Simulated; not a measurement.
# O3VCu, PBE: a self-consistent calculation at fixed positions

Program: an electronic-structure code (development build), plane waves with its own PAW datasets. The cell matches entry 1526340 of the Crystallography Open Database, at 1.032 times its volume per atom.

## Input

Lengths are in Å, energies in eV and positions fractional. Keys for the starting density, mixing and convergence are left out.

```yaml
crystal:
  lattice:
    - [5.01689622, 0.0, 0.0]
    - [2.39914877, 4.90377706, 0.0]
    - [-2.43160712, 1.15876903, 4.17341374]
  atoms:
    - { symbol: O, position: [0.3546, 0.2248, 0.9717] }
    - { symbol: V, position: [0.2087, 0.9368, 0.852] }
    - { symbol: O, position: [0.0112, 0.7636, 0.5628] }
    - { symbol: O, position: [0.2734, 0.7679, 0.2073] }
    - { symbol: Cu, position: [0.2214, 0.429, 0.3612] }
kpoints:
  mp_grid: { grid: [5, 4, 4], shift: [0.0, 0.0, 0.5] }
magnetization:
  spin_polarized: false
scf:
  occupations: { method: methfessel_paxton, width: 0.0311 }
  lower_state_search: "off"
hamiltonian:
  pseudopotentials: { kind: paw }
  xc: pbe
basis:
  ecutwfc: 420
```

## Result

- Free energy: -11235.0976 eV per cell, -2247.0195 eV per atom (its zero depends on the PAW datasets)
- Energy extrapolated to zero smearing: -11235.0977 eV per cell
- Valence electrons: 50
- k-points at the start of the run: 40
- Spin: not polarised

Electrons near each atom are the smooth valence density's integral over a sphere (radii in Å: O 0.95, V 1.40, Cu 1.40). The spheres may overlap, only waves up to 11 Å⁻¹ are summed, and the values aren't ionic charges.

| Atom | Electrons |
|---|---|
| O 1 | 5.41 |
| V 2 | 12.61 |
| O 3 | 5.50 |
| O 4 | 5.50 |
| Cu 5 | 17.92 |

Long-wave Fourier components of the smooth valence density, as the integral over the cell of the density times exp(-iG·r), in electrons:

| h k l | d, Å | Re | Im |
|---|---|---|---|
| 0 1 0 | 4.725 | -3.66 | 2.21 |
| 0 0 1 | 4.173 | -2.85 | -6.76 |
| 1 0 -1 | 4.133 | 0.20 | -2.60 |
| 1 1 0 | 4.133 | -2.33 | 11.9 |
| 1 0 0 | 3.786 | 6.48 | -34.0 |
| 1 1 -1 | 3.664 | -6.38 | -21.3 |
| 0 1 1 | 3.650 | 10.4 | 15.4 |
| 0 1 -1 | 2.781 | 16.8 | -16.3 |
| 1 -1 -1 | 2.751 | -20.2 | -13.3 |
| 1 2 0 | 2.702 | 17.5 | -1.53 |
| 1 1 1 | 2.520 | 14.8 | -6.79 |
| 2 1 -1 | 2.507 | -13.3 | -4.34 |
| 1 0 -2 | 2.483 | -18.3 | 3.54 |
| 1 -1 0 | 2.422 | 1.32 | -0.81 |

This state isn't known to be the ground state.
